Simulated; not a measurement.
# CsHgF3, PBEsol: a self-consistent calculation at fixed positions

Program: an electronic-structure code (development build), plane waves with its own PAW datasets. The cell is a slab in vacuum. It was generated, and needn't be a real material.

## Input

Lengths are in Å, energies in eV and positions fractional. Keys for the starting density, mixing and convergence are left out.

```yaml
crystal:
  lattice:
    - [4.508719, 0.0, 0.0]
    - [0.005203, 4.490705, 0.0]
    - [0.0, 0.0, 21.26148381]
  atoms:
    - { symbol: Cs, position: [0.954727, 0.010669, 0.44518549] }
    - { symbol: Hg, position: [0.500563, 0.483225, 0.55189312] }
    - { symbol: F, position: [0.036885, 0.545913, 0.55245575] }
    - { symbol: F, position: [0.523802, 0.003906, 0.55481451] }
    - { symbol: F, position: [0.515572, 0.502371, 0.44799792] }
kpoints:
  mp_grid: { grid: [4, 4, 1], shift: [0.5, 0.0, 0.0] }
magnetization:
  spin_polarized: false
scf:
  occupations: { method: fermi_dirac }
hamiltonian:
  pseudopotentials: { kind: paw }
  xc: pbesol
basis:
  ecutwfc: 420
efield:
  axis: 3
  dipole_correction: true
```

## Result

- Free energy: -21655.7707 eV per cell, -4331.1541 eV per atom (its zero depends on the PAW datasets)
- Energy extrapolated to zero smearing: -21655.7706 eV per cell
- Valence electrons: 50
- k-points at the start of the run: 8
- Spin: not polarised

Electrons near each atom are the smooth valence density's integral over a sphere (radii in Å: Cs 1.40, Hg 1.40, F 0.96). The spheres may overlap, only waves up to 11 Å⁻¹ are summed, and the values aren't ionic charges.

| Atom | Electrons |
|---|---|
| Cs 1 | 6.68 |
| Hg 2 | 18.47 |
| F 3 | 6.64 |
| F 4 | 6.64 |
| F 5 | 6.65 |

Long-wave Fourier components of the smooth valence density, as its integral over the cell times exp(-iG·r), in electrons:

| h k l | d, Å | Re | Im |
|---|---|---|---|
| 0 0 1 | 21.262 | -46.8 | 5.81 |
| 0 0 2 | 10.631 | 37.8 | -10.9 |
| 0 0 3 | 7.087 | -24.8 | 14.6 |
| 0 0 4 | 5.315 | 10.2 | -16.6 |
| 1 0 0 | 4.509 | -17.2 | 1.66 |
| 0 1 0 | 4.491 | -16.6 | -0.25 |
| 1 0 1 | 4.411 | 17.0 | -6.24 |
| 1 0 -1 | 4.411 | 15.4 | 3.18 |
| 0 1 1 | 4.394 | 15.6 | -4.21 |
| 0 1 -1 | 4.394 | 15.8 | 4.65 |
| 0 0 5 | 4.252 | 3.61 | 16.5 |
| 1 0 2 | 4.151 | -14.9 | 9.71 |
| 1 0 -2 | 4.151 | -11.9 | -7.35 |
| 0 1 2 | 4.137 | -13.0 | 7.89 |

This state isn't known to be the ground state.
